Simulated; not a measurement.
# SnHfPt, HSE06 with spin-orbit coupling: a self-consistent calculation at fixed positions

Program: an electronic-structure code (development build), plane waves with its own PAW datasets. The cell is a known structure type with other elements put in, then strained and with its atoms displaced. It was generated, and needn't be a real material.

## Input

Lengths are in Å, energies in eV and positions fractional. Keys for the starting density, mixing and convergence are left out.

```yaml
crystal:
  lattice:
    - [-0.005847, 3.128449, 3.150542]
    - [3.127762, -0.006283, 3.150978]
    - [3.148907, 3.150029, -0.027427]
  atoms:
    - { symbol: Sn, position: [0.594217, 0.452127, 0.527833] }
    - { symbol: Hf, position: [0.117383, 0.946066, 0.952181] }
    - { symbol: Pt, position: [0.356261, 0.22187, 0.159198] }
kpoints:
  mp_grid: { grid: [3, 3, 3], shift: [0, 0, 0] }
magnetization:
  noncollinear: true
  spin_orbit: true
scf:
  occupations: { method: fermi_dirac }
hamiltonian:
  pseudopotentials: { kind: paw_fr }
  xc: hse06
basis:
  ecutwfc: 420
```

## Result

The hybrid ran on the mesh above. Its free energy and density were then corrected to a 5×5×5 mesh, by adding the change that a PBE run showed between the two meshes.

- Free energy: -34289.0723 eV per cell, -11429.6908 eV per atom (its zero depends on the PAW datasets)
- Valence electrons: 58
- k-points at the start of the run: 14
- Spin: spinor wavefunctions, with every site's spin moment under 0.01 μB

Electrons near each atom are the smooth valence density's integral over a sphere (radii in Å: Sn 1.40, Hf 1.40, Pt 1.40). The spheres may overlap, only waves up to 11 Å⁻¹ are summed, and the values aren't ionic charges.

| Atom | Electrons |
|---|---|
| Sn 1 | 12.65 |
| Hf 2 | 23.99 |
| Pt 3 | 17.50 |

Long-wave Fourier components of the smooth valence density, as the integral over the cell of the density times exp(-iG·r), in electrons:

| h k l | d, Å | Re | Im |
|---|---|---|---|
| 0 0 1 | 3.663 | 16.1 | -3.33 |
| 0 1 0 | 3.631 | 11.4 | -8.87 |
| 1 0 0 | 3.630 | -1.40 | -17.7 |
| 1 1 1 | 3.621 | 9.76 | 15.0 |
| 1 1 0 | 3.164 | 14.6 | -4.01 |
| 1 0 1 | 3.142 | 11.0 | -12.3 |
| 0 1 1 | 3.141 | 14.4 | 4.00 |
| 0 1 -1 | 2.240 | 26.0 | 0.33 |
| 1 0 -1 | 2.239 | 14.9 | -21.4 |
| 1 1 2 | 2.227 | 24.0 | 3.73 |
| 2 1 1 | 2.220 | 18.2 | -19.4 |
| 1 2 1 | 2.220 | 26.2 | 4.13 |
| 1 -1 0 | 2.216 | 15.1 | -22.1 |
| 1 1 -1 | 1.916 | -1.05 | -9.63 |

This state isn't known to be the ground state.
